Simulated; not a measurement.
# RhLiF2, HSE06: a self-consistent calculation at fixed positions

Program: an electronic-structure code (development build), plane waves with its own PAW datasets. The cell is a known structure type with other elements put in, at an estimated volume. It was generated, and needn't be a real material.

## Input

Lengths are in Å, energies in eV and positions fractional. Keys for the starting density, mixing and convergence are left out.

```yaml
crystal:
  lattice:
    - [3.15248, 0.0, 0.0]
    - [-1.57624, 2.730131, 0.0]
    - [-1.57624, 0.910044, 4.975773]
  atoms:
    - { symbol: Rh, position: [0.0, 0.0, 0.0], spin: 1.0 }
    - { symbol: Li, position: [0.5, 0.5, 0.5] }
    - { symbol: F, position: [0.25, 0.75, 0.75] }
    - { symbol: F, position: [0.75, 0.25, 0.25] }
kpoints:
  mp_grid: { grid: [7, 7, 4], shift: [0, 0, 0] }
magnetization:
  spin_polarized: true
scf:
  occupations: { method: fermi_dirac }
hamiltonian:
  pseudopotentials: { kind: paw }
  xc: hse06
basis:
  ecutwfc: 420
```

## Result

- Free energy: -8226.0133 eV per cell, -2056.5033 eV per atom (its zero depends on the PAW datasets)
- Energy extrapolated to zero smearing: -8226.0132 eV per cell
- Valence electrons: 34
- k-points at the start of the run: 60
- Spin: collinear
- Total spin moment of the cell: about 2.0 μB

Electrons near each atom are the smooth valence density's integral over a sphere (radii in Å: Rh 1.40, Li 1.40, F 0.96). The spheres may overlap, only waves up to 11 Å⁻¹ are summed, and the values aren't ionic charges. The spin moments are the program's own, from other spheres that don't overlap.

| Atom | Electrons | Spin moment, μB |
|---|---|---|
| Rh 1 | 16.17 | 1.54 |
| Li 2 | 2.78 | 0.01 |
| F 3 | 6.79 | 0.10 |
| F 4 | 6.79 | 0.10 |

Long-wave Fourier components of the smooth valence density, as its integral over the cell times exp(-iG·r), in electrons:

| h k l | d, Å | Re | Im |
|---|---|---|---|
| 0 0 1 | 4.976 | 11.9 | 0.00 |
| 1 0 0 | 2.686 | 8.10 | 0.00 |
| 1 -1 -1 | 2.686 | 8.10 | 0.00 |
| 0 1 0 | 2.686 | 8.10 | 0.00 |
| 0 1 1 | 2.564 | 1.09 | 0.00 |
| 1 0 -1 | 2.564 | 1.09 | 0.00 |
| 1 -1 0 | 2.564 | 1.09 | 0.00 |
| 0 0 2 | 2.488 | 0.97 | 0.00 |
| 1 0 1 | 2.203 | 18.2 | 0.00 |
| 1 -1 -2 | 2.203 | 18.2 | 0.00 |
| 0 1 -1 | 2.203 | 18.2 | 0.00 |
| 1 0 -2 | 2.015 | 5.50 | 0.00 |
| 1 -1 1 | 2.015 | 5.50 | 0.00 |
| 0 1 2 | 2.015 | 5.50 | 0.00 |

This state isn't known to be the ground state.
